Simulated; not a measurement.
# As2Zn2CuO8H, LDA +U: a self-consistent calculation at fixed positions

Program: an electronic-structure code (development build), plane waves with its own PAW datasets. The cell is a crystal's, with a point defect. It was generated, and needn't be a real material.

## Input

Lengths are in Å, energies in eV and positions fractional. Keys for the starting density, mixing and convergence are left out.

```yaml
crystal:
  lattice:
    - [5.18982, -0.003455, 0.039495]
    - [0.383499, 6.928478, -0.004467]
    - [-1.996076, -1.783934, 4.771143]
  atoms:
    - { symbol: As, position: [0.859676, 0.290009, 0.144943], spin: 0.0 }
    - { symbol: As, position: [0.131438, 0.733965, 0.873073], spin: 0.0 }
    - { symbol: Zn, position: [0.252759, 0.176925, 0.748775], spin: 0.0 }
    - { symbol: Zn, position: [0.77396, 0.812239, 0.270558], spin: 0.0 }
    - { symbol: Cu, position: [0.490168, 0.509625, 0.4962], spin: 1.0 }
    - { symbol: O, position: [0.628888, 0.163407, 0.799588], spin: 0.0 }
    - { symbol: O, position: [0.360512, 0.82863, 0.20616], spin: 0.0 }
    - { symbol: O, position: [0.182423, 0.330946, 0.118622], spin: 0.0 }
    - { symbol: O, position: [0.818779, 0.670869, 0.871996], spin: 0.0 }
    - { symbol: O, position: [0.732281, 0.505886, 0.294755], spin: 0.0 }
    - { symbol: O, position: [0.293758, 0.491942, 0.72045], spin: 0.0 }
    - { symbol: O, position: [0.886098, 0.134757, 0.341694], spin: 0.0 }
    - { symbol: O, position: [0.076865, 0.890789, 0.650993], spin: 0.0 }
    - { symbol: H, position: [0.486952, 0.890895, 0.841591], spin: 0.0 }
kpoints:
  mp_grid: { grid: [4, 3, 4], shift: [0.5, 0.0, 0.5] }
magnetization:
  spin_polarized: true
scf:
  occupations: { method: fermi_dirac, width: 0.0243 }
  lower_state_search: "off"
hamiltonian:
  pseudopotentials: { kind: paw }
  xc: lda
  hubbard:
    projectors: all-electron-ortho-atomic
    sites: [{ species: Cu, l: d, u_eff: 4.08 }]
basis:
  ecutwfc: 420
```

## Result

- Free energy: -27044.2022 eV per cell, -1931.7287 eV per atom (its zero depends on the PAW datasets)
- Energy extrapolated to zero smearing: -27044.2014 eV per cell
- Valence electrons: 122
- k-points at the start of the run: 24
- Spin: collinear
- Total spin moment of the cell: about 0.0 μB

Electrons near each atom are the smooth valence density's integral over a sphere (radii in Å: As 1.40, Zn 1.40, Cu 1.40, O 0.95, H 0.66). The spheres may overlap, only waves up to 11 Å⁻¹ are summed, and the values aren't ionic charges. The spin moments are the program's own, from other spheres that don't overlap.

| Atom | Electrons | Spin moment, μB |
|---|---|---|
| As 1 | 16.20 | 0.00 |
| As 2 | 15.79 | 0.00 |
| Zn 3 | 11.51 | 0.00 |
| Zn 4 | 11.29 | 0.00 |
| Cu 5 | 18.74 | 0.49 |
| O 6 | 5.66 | -0.04 |
| O 7 | 5.69 | -0.04 |
| O 8 | 5.65 | 0.06 |
| O 9 | 5.70 | 0.01 |
| O 10 | 5.79 | 0.03 |
| O 11 | 5.60 | 0.06 |
| O 12 | 5.66 | -0.01 |
| O 13 | 5.64 | -0.07 |
| H 14 | 0.44 | -0.37 |

Eigenvalues of the Hubbard occupation matrices (spin up; spin down):

- Cu 5 3d: 0.98 0.99 1.00 1.00 1.00; 0.52 0.99 0.99 1.00 1.00

Long-wave Fourier components of the smooth valence density, as its integral over the cell times exp(-iG·r), in electrons:

| h k l | d, Å | Re | Im |
|---|---|---|---|
| 0 1 0 | 6.489 | -15.7 | 1.63 |
| 1 0 0 | 4.831 | 3.90 | 0.17 |
| 0 0 1 | 4.784 | 0.54 | -0.46 |
| 0 1 -1 | 4.721 | 13.1 | -4.11 |
| 1 0 -1 | 4.256 | -10.7 | 0.74 |
| 1 1 -1 | 4.034 | 5.89 | 1.43 |
| 1 -1 0 | 4.031 | 14.0 | -1.54 |
| 1 1 0 | 3.736 | 17.3 | 0.24 |
| 0 1 1 | 3.333 | 6.35 | 2.27 |
| 0 2 -1 | 3.270 | -56.4 | 0.82 |
| 0 2 0 | 3.245 | -15.5 | 0.69 |
| 1 -1 -1 | 3.219 | -46.9 | -5.41 |
| 1 -1 1 | 2.962 | -8.18 | -0.48 |
| 1 2 -1 | 2.947 | 17.6 | -0.19 |

This state isn't known to be the ground state.
